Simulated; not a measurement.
# Ga11N12, r2SCAN: a self-consistent calculation at fixed positions

Program: an electronic-structure code (development build), plane waves with its own PAW datasets. The cell is a crystal's, with a point defect. It was generated, and needn't be a real material.

## Input

Lengths are in Å, energies in eV and positions fractional. Keys for the starting density, mixing and convergence are left out.

```yaml
crystal:
  lattice:
    - [0.0, 4.55987706, 4.55987706]
    - [4.55987706, 0.0, 4.55987706]
    - [6.8398156, 6.8398156, 0.0]
  atoms:
    - { symbol: Ga, position: [0.0, 0.0, 0.333333333] }
    - { symbol: Ga, position: [0.0, 0.0, 0.666666667] }
    - { symbol: Ga, position: [0.0, 0.5, 0.0] }
    - { symbol: Ga, position: [0.0, 0.5, 0.333333333] }
    - { symbol: Ga, position: [0.0, 0.5, 0.666666667] }
    - { symbol: Ga, position: [0.5, 0.0, 0.0] }
    - { symbol: Ga, position: [0.5, 0.0, 0.333333333] }
    - { symbol: Ga, position: [0.5, 0.0, 0.666666667] }
    - { symbol: Ga, position: [0.5, 0.5, 0.0] }
    - { symbol: Ga, position: [0.5, 0.5, 0.333333333] }
    - { symbol: Ga, position: [0.5, 0.5, 0.666666667] }
    - { symbol: "N", position: [0.132164584, 0.132164584, 0.088109722], spin: 0.25 }
    - { symbol: "N", position: [0.125, 0.125, 0.416666667] }
    - { symbol: "N", position: [0.132164584, 0.132164584, 0.735670833], spin: 0.25 }
    - { symbol: "N", position: [0.132164584, 0.603506249, 0.088109722], spin: 0.25 }
    - { symbol: "N", position: [0.125, 0.625, 0.416666667] }
    - { symbol: "N", position: [0.125, 0.625, 0.75] }
    - { symbol: "N", position: [0.603506249, 0.132164584, 0.088109722], spin: 0.25 }
    - { symbol: "N", position: [0.625, 0.125, 0.416666667] }
    - { symbol: "N", position: [0.625, 0.125, 0.75] }
    - { symbol: "N", position: [0.625, 0.625, 0.083333333] }
    - { symbol: "N", position: [0.625, 0.625, 0.416666667] }
    - { symbol: "N", position: [0.625, 0.625, 0.75] }
kpoints:
  mp_grid: { grid: [4, 4, 3], shift: [0.5, 0.5, 0.5] }
magnetization:
  spin_polarized: true
scf:
  occupations: { method: fermi_dirac, width: 0.0125 }
hamiltonian:
  pseudopotentials: { kind: paw }
  xc: r2scan
basis:
  ecutwfc: 500
total_charge: -2
```

## Result

- Free energy: -46301.2092 eV per cell, -2013.0961 eV per atom (its zero depends on the PAW datasets)
- Energy extrapolated to zero smearing: -46301.2091 eV per cell
- Valence electrons: 205
- k-points at the start of the run: 16
- Spin: collinear

Electrons near each atom are the smooth valence density's integral over a sphere (radii in Å: Ga 1.40, N 1.02). The spheres may overlap, only waves up to 11 Å⁻¹ are summed, and the values aren't ionic charges. The spin moments are the program's own, from other spheres that don't overlap.

| Atom | Electrons | Spin moment, μB |
|---|---|---|
| Ga 1 | 12.87 | 0.00 |
| Ga 2 | 12.87 | 0.00 |
| Ga 3 | 12.89 | 0.00 |
| Ga 4 | 12.85 | 0.00 |
| Ga 5 | 12.87 | 0.00 |
| Ga 6 | 12.89 | 0.00 |
| Ga 7 | 12.85 | 0.00 |
| Ga 8 | 12.87 | 0.00 |
| Ga 9 | 12.89 | 0.00 |
| Ga 10 | 12.82 | 0.00 |
| Ga 11 | 12.82 | 0.00 |
| N 12 | 4.88 | 0.34 |
| N 13 | 5.02 | 0.01 |
| N 14 | 4.93 | 0.01 |
| N 15 | 4.90 | 0.26 |
| N 16 | 5.02 | 0.00 |
| N 17 | 5.02 | 0.00 |
| N 18 | 4.90 | 0.26 |
| N 19 | 5.02 | 0.00 |
| N 20 | 5.02 | 0.00 |
| N 21 | 5.02 | 0.00 |
| N 22 | 5.02 | 0.00 |
| N 23 | 5.02 | 0.00 |

Long-wave Fourier components of the smooth valence density, as its integral over the cell times exp(-iG·r), in electrons:

| h k l | d, Å | Re | Im |
|---|---|---|---|
| 0 0 1 | 7.898 | -12.5 | -0.38 |
| 1 1 1 | 5.585 | -12.0 | 0.65 |
| 0 1 1 | 5.265 | -12.3 | -0.10 |
| 1 0 1 | 5.265 | -12.3 | -0.10 |
| 1 0 0 | 5.265 | -11.7 | -1.06 |
| 0 1 0 | 5.265 | -11.7 | -1.06 |
| 1 1 2 | 4.560 | -11.3 | 0.98 |
| 1 1 0 | 4.560 | -12.2 | -0.05 |
| 0 0 2 | 3.949 | -10.7 | -1.28 |
| 0 1 2 | 3.831 | -11.5 | -0.02 |
| 1 0 2 | 3.831 | -11.5 | -0.02 |
| 1 0 -1 | 3.831 | -10.5 | -0.40 |
| 0 1 -1 | 3.831 | -10.5 | -0.40 |
| 1 1 3 | 3.224 | -9.10 | 0.00 |

This state isn't known to be the ground state.
